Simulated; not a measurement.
# Bi2B5Na2, r2SCAN: a self-consistent calculation at fixed positions

Program: an electronic-structure code (development build), plane waves with its own PAW datasets. The cell is a crystal's, with a point defect. It was generated, and needn't be a real material.

## Input

Lengths are in Å, energies in eV and positions fractional. Keys for the starting density, mixing and convergence are left out.

```yaml
crystal:
  lattice:
    - [2.760731, 4.812004, 0.022445]
    - [-2.766608, 4.815397, 0.013266]
    - [0.010746, -3.189395, 5.264712]
  atoms:
    - { symbol: Bi, position: [0.34126, 0.340521, 0.028534] }
    - { symbol: Bi, position: [0.665536, 0.656527, 0.967123] }
    - { symbol: B, position: [0.53089, 0.936393, 0.777729] }
    - { symbol: B, position: [0.302329, 0.544611, 0.786573] }
    - { symbol: B, position: [0.461539, 0.061107, 0.214224] }
    - { symbol: B, position: [0.699247, 0.456664, 0.208534] }
    - { symbol: B, position: [0.058896, 0.710423, 0.217297] }
    - { symbol: Na, position: [0.154257, 0.133927, 0.4445] }
    - { symbol: Na, position: [0.845164, 0.879733, 0.560985] }
kpoints:
  mp_grid: { grid: [4, 4, 4], shift: [0.5, 0.5, 0.5] }
magnetization:
  spin_polarized: false
scf:
  occupations: { method: fermi_dirac }
  lower_state_search: "off"
hamiltonian:
  pseudopotentials: { kind: paw }
  xc: r2scan
basis:
  ecutwfc: 500
```

## Result

- Free energy: -28558.2361 eV per cell, -3173.1373 eV per atom (its zero depends on the PAW datasets)
- Energy extrapolated to zero smearing: -28558.1860 eV per cell
- Valence electrons: 63
- k-points at the start of the run: 32
- Spin: not polarised

Electrons near each atom are the smooth valence density's integral over a sphere (radii in Å: Bi 1.40, B 1.15, Na 1.40). The spheres may overlap, only waves up to 11 Å⁻¹ are summed, and the values aren't ionic charges.

| Atom | Electrons |
|---|---|
| Bi 1 | 13.84 |
| Bi 2 | 13.81 |
| B 3 | 2.91 |
| B 4 | 2.78 |
| B 5 | 2.90 |
| B 6 | 2.80 |
| B 7 | 2.83 |
| Na 8 | 8.63 |
| Na 9 | 8.55 |

Long-wave Fourier components of the smooth valence density, as its integral over the cell times exp(-iG·r), in electrons:

| h k l | d, Å | Re | Im |
|---|---|---|---|
| 0 0 1 | 5.277 | 10.7 | -1.78 |
| 1 1 -1 | 4.596 | -4.24 | 0.76 |
| 1 0 0 | 4.594 | -6.45 | -0.66 |
| 0 1 0 | 4.591 | -1.94 | 1.68 |
| 1 1 0 | 4.126 | -13.3 | 2.13 |
| 0 1 -1 | 4.100 | -13.1 | 0.06 |
| 1 0 -1 | 4.087 | -13.3 | 2.06 |
| 1 0 1 | 3.061 | -20.8 | -1.22 |
| 0 1 1 | 3.054 | -24.1 | 0.94 |
| 1 1 -2 | 3.046 | -21.2 | -0.77 |
| 1 2 -1 | 2.777 | 23.3 | -2.28 |
| 2 1 -1 | 2.774 | 25.3 | -0.08 |
| 1 -1 0 | 2.764 | 24.5 | -0.98 |
| 1 1 1 | 2.654 | -5.93 | 0.09 |

This state isn't known to be the ground state.
